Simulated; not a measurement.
# VF3K, a composed functional: a self-consistent calculation at fixed positions

Program: an electronic-structure code (development build), plane waves with its own PAW datasets. The cell is strained, with displaced atoms. It was generated, and needn't be a real material.

## Input

Lengths are in Å, energies in eV and positions fractional. Keys for the starting density, mixing and convergence are left out.

```yaml
crystal:
  lattice:
    - [4.075523, 0.037874, 0.10527]
    - [0.037874, 4.162541, -0.06511]
    - [0.10527, -0.06511, 3.960134]
  atoms:
    - { symbol: V, position: [0.539646, 0.475977, 0.501671], spin: 2.0 }
    - { symbol: F, position: [0.491507, 0.521601, 0.95356] }
    - { symbol: F, position: [0.985554, 0.505639, 0.490665] }
    - { symbol: F, position: [0.487866, 0.006324, 0.483036] }
    - { symbol: K, position: [0.042622, 0.984332, 0.002612] }
kpoints:
  mp_grid: { grid: [3, 3, 3], shift: [0, 0, 0] }
magnetization:
  spin_polarized: true
scf:
  occupations: { method: gaussian, width: 0.0175 }
hamiltonian:
  pseudopotentials: { kind: paw }
  xc:
    exchange: pbe
    correlation: pbe
    exx: { coeff: 0.319, omega: 0.311 }
basis:
  ecutwfc: 420
```

## Result

The hybrid ran on the mesh above. Its free energy and density were then corrected to a 5×4×5 mesh, by adding the change that a PBE run showed between the two meshes.

- Free energy: -6880.1139 eV per cell, -1376.0228 eV per atom (its zero depends on the PAW datasets)
- Valence electrons: 43
- k-points at the start of the run: 14
- Spin: collinear
- Total spin moment of the cell: about 3.0 μB

Electrons near each atom are the smooth valence density's integral over a sphere (radii in Å: V 1.40, F 0.96, K 1.40). The spheres may overlap, only waves up to 11 Å⁻¹ are summed, and the values aren't ionic charges. The spin moments are the program's own, from other spheres that don't overlap.

| Atom | Electrons | Spin moment, μB |
|---|---|---|
| V 1 | 13.04 | 1.99 |
| F 2 | 6.85 | 0.04 |
| F 3 | 6.84 | 0.04 |
| F 4 | 6.80 | 0.03 |
| K 5 | 7.85 | 0.00 |

Long-wave Fourier components of the smooth valence density, as its integral over the cell times exp(-iG·r), in electrons:

| h k l | d, Å | Re | Im |
|---|---|---|---|
| 0 1 0 | 4.160 | -9.77 | -0.05 |
| 1 0 0 | 4.071 | -9.78 | 0.52 |
| 0 0 1 | 3.954 | -10.0 | 0.75 |
| 1 1 0 | 2.939 | 7.67 | -2.61 |
| 1 0 1 | 2.914 | 7.52 | -5.20 |
| 0 1 -1 | 2.914 | 8.09 | 4.48 |
| 1 -1 0 | 2.881 | 6.62 | -5.25 |
| 0 1 1 | 2.820 | 7.46 | 0.47 |
| 1 0 -1 | 2.764 | 7.11 | -2.13 |
| 1 -1 1 | 2.398 | 10.8 | 5.57 |
| 1 1 1 | 2.376 | 10.9 | 2.28 |
| 1 1 -1 | 2.342 | 10.6 | -2.04 |
| 1 -1 -1 | 2.265 | 10.8 | 1.24 |
| 0 2 0 | 2.080 | 21.4 | 0.68 |

This state isn't known to be the ground state.
